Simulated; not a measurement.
# Ba2Hg2Ge2Se8, PBE: a self-consistent calculation at fixed positions

Program: an electronic-structure code (development build), plane waves with its own PAW datasets. The cell is strained, with displaced atoms. It was generated, and needn't be a real material.

## Input

Lengths are in Å, energies in eV and positions fractional. Keys for the starting density, mixing and convergence are left out.

```yaml
crystal:
  lattice:
    - [-11.207457, 0.021403, -0.009881]
    - [0.013425, -5.503923, 3.338953]
    - [-0.007556, 5.488584, 3.313635]
  atoms:
    - { symbol: Ba, position: [0.001548, 0.96481, 0.939972] }
    - { symbol: Ba, position: [0.484271, 0.025566, 0.016183] }
    - { symbol: Hg, position: [0.739312, 0.602108, 0.26688] }
    - { symbol: Hg, position: [0.263409, 0.291916, 0.655542] }
    - { symbol: Ge, position: [0.764322, 0.24757, 0.684839] }
    - { symbol: Ge, position: [0.24881, 0.696815, 0.237298] }
    - { symbol: Se, position: [0.434759, 0.8983, 0.451112] }
    - { symbol: Se, position: [0.575906, 0.483159, 0.935875] }
    - { symbol: Se, position: [0.087671, 0.931575, 0.454491] }
    - { symbol: Se, position: [0.931808, 0.432468, 0.888456] }
    - { symbol: Se, position: [0.733701, 0.911876, 0.680273] }
    - { symbol: Se, position: [0.254311, 0.713669, 0.90456] }
    - { symbol: Se, position: [0.755431, 0.183238, 0.315972] }
    - { symbol: Se, position: [0.253291, 0.301796, 0.195617] }
kpoints:
  mp_grid: { grid: [2, 3, 3], shift: [0.5, 0.5, 0.0] }
magnetization:
  spin_polarized: false
scf:
  occupations: { method: fermi_dirac, width: 0.0111 }
  lower_state_search: "off"
hamiltonian:
  pseudopotentials: { kind: paw }
  xc: pbe
basis:
  ecutwfc: 420
```

## Result

- Free energy: -91878.1898 eV per cell, -6562.7278 eV per atom (its zero depends on the PAW datasets)
- Energy extrapolated to zero smearing: -91878.1898 eV per cell
- Valence electrons: 216
- k-points at the start of the run: 9
- Spin: not polarised

Electrons near each atom are the smooth valence density's integral over a sphere (radii in Å: Ba 1.40, Hg 1.40, Ge 1.40, Se 1.40). The spheres may overlap, only waves up to 11 Å⁻¹ are summed, and the values aren't ionic charges.

| Atom | Electrons |
|---|---|
| Ba 1 | 7.35 |
| Ba 2 | 7.37 |
| Hg 3 | 18.58 |
| Hg 4 | 18.52 |
| Ge 5 | 13.43 |
| Ge 6 | 13.22 |
| Se 7 | 14.94 |
| Se 8 | 14.94 |
| Se 9 | 15.03 |
| Se 10 | 15.07 |
| Se 11 | 15.29 |
| Se 12 | 15.32 |
| Se 13 | 15.15 |
| Se 14 | 15.03 |

Long-wave Fourier components of the smooth valence density, as its integral over the cell times exp(-iG·r), in electrons:

| h k l | d, Å | Re | Im |
|---|---|---|---|
| 1 0 0 | 11.207 | -4.05 | -1.79 |
| 0 1 0 | 5.703 | -1.00 | -4.78 |
| 0 0 1 | 5.680 | -0.40 | -1.11 |
| 2 0 0 | 5.604 | -67.1 | 0.14 |
| 0 1 -1 | 5.496 | -56.3 | 0.55 |
| 1 -1 0 | 5.090 | -10.4 | 2.33 |
| 1 1 0 | 5.076 | 13.6 | -9.02 |
| 1 0 1 | 5.067 | -8.21 | 2.25 |
| 1 0 -1 | 5.065 | 6.52 | -9.80 |
| 1 -1 1 | 4.942 | -20.2 | -5.46 |
| 1 1 -1 | 4.927 | 20.5 | 1.54 |
| 2 -1 0 | 4.004 | 7.82 | -15.8 |
| 2 1 0 | 3.990 | 27.7 | 12.7 |
| 2 0 1 | 3.990 | 13.0 | 14.4 |

This state isn't known to be the ground state.
